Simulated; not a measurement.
# HfPt, PBE: a self-consistent calculation at fixed positions

Program: an electronic-structure code (development build), plane waves with its own PAW datasets. The cell matches entry 1522741 of the Crystallography Open Database, at 1.006 times its volume per atom.

## Input

Lengths are in Å, energies in eV and positions fractional. Keys for the starting density, mixing and convergence are left out.

```yaml
crystal:
  lattice:
    - [3.235909, 0.0, 0.0]
    - [0.0, 3.235909, 0.0]
    - [0.0, 0.0, 3.235909]
  atoms:
    - { symbol: Hf, position: [0.0, 0.0, 0.0] }
    - { symbol: Pt, position: [0.5, 0.5, 0.5] }
kpoints:
  mp_grid: { grid: [6, 6, 6], shift: [0.5, 0.5, 0.5] }
magnetization:
  spin_polarized: false
scf:
  occupations: { method: fermi_dirac, width: 0.0708 }
  lower_state_search: "off"
hamiltonian:
  pseudopotentials: { kind: paw }
  xc: pbe
basis:
  ecutwfc: 420
```

## Result

- Free energy: -28246.1412 eV per cell, -14123.0706 eV per atom (its zero depends on the PAW datasets)
- Energy extrapolated to zero smearing: -28246.1322 eV per cell
- Valence electrons: 44
- k-points at the start of the run: 10
- Spin: not polarised

Electrons near each atom are the smooth valence density's integral over a sphere (radii in Å: Hf 1.40, Pt 1.40). The spheres may overlap, only waves up to 11 Å⁻¹ are summed, and the values aren't ionic charges.

| Atom | Electrons |
|---|---|
| Hf 1 | 24.16 |
| Pt 2 | 17.27 |

Long-wave Fourier components of the smooth valence density, as its integral over the cell times exp(-iG·r), in electrons:

| h k l | d, Å | Re | Im |
|---|---|---|---|
| 0 0 1 | 3.236 | 6.59 | 0.00 |
| 0 1 0 | 3.236 | 6.59 | 0.00 |
| 1 0 0 | 3.236 | 6.59 | 0.00 |
| 0 1 1 | 2.288 | 21.9 | 0.00 |
| 0 1 -1 | 2.288 | 21.9 | 0.00 |
| 1 0 1 | 2.288 | 21.9 | 0.00 |
| 1 0 -1 | 2.288 | 21.9 | 0.00 |
| 1 1 0 | 2.288 | 21.9 | 0.00 |
| 1 -1 0 | 2.288 | 21.9 | 0.00 |
| 1 1 1 | 1.868 | 5.65 | 0.00 |
| 1 1 -1 | 1.868 | 5.65 | 0.00 |
| 1 -1 1 | 1.868 | 5.65 | 0.00 |
| 1 -1 -1 | 1.868 | 5.65 | 0.00 |
| 0 0 2 | 1.618 | 13.0 | 0.00 |

This state isn't known to be the ground state.
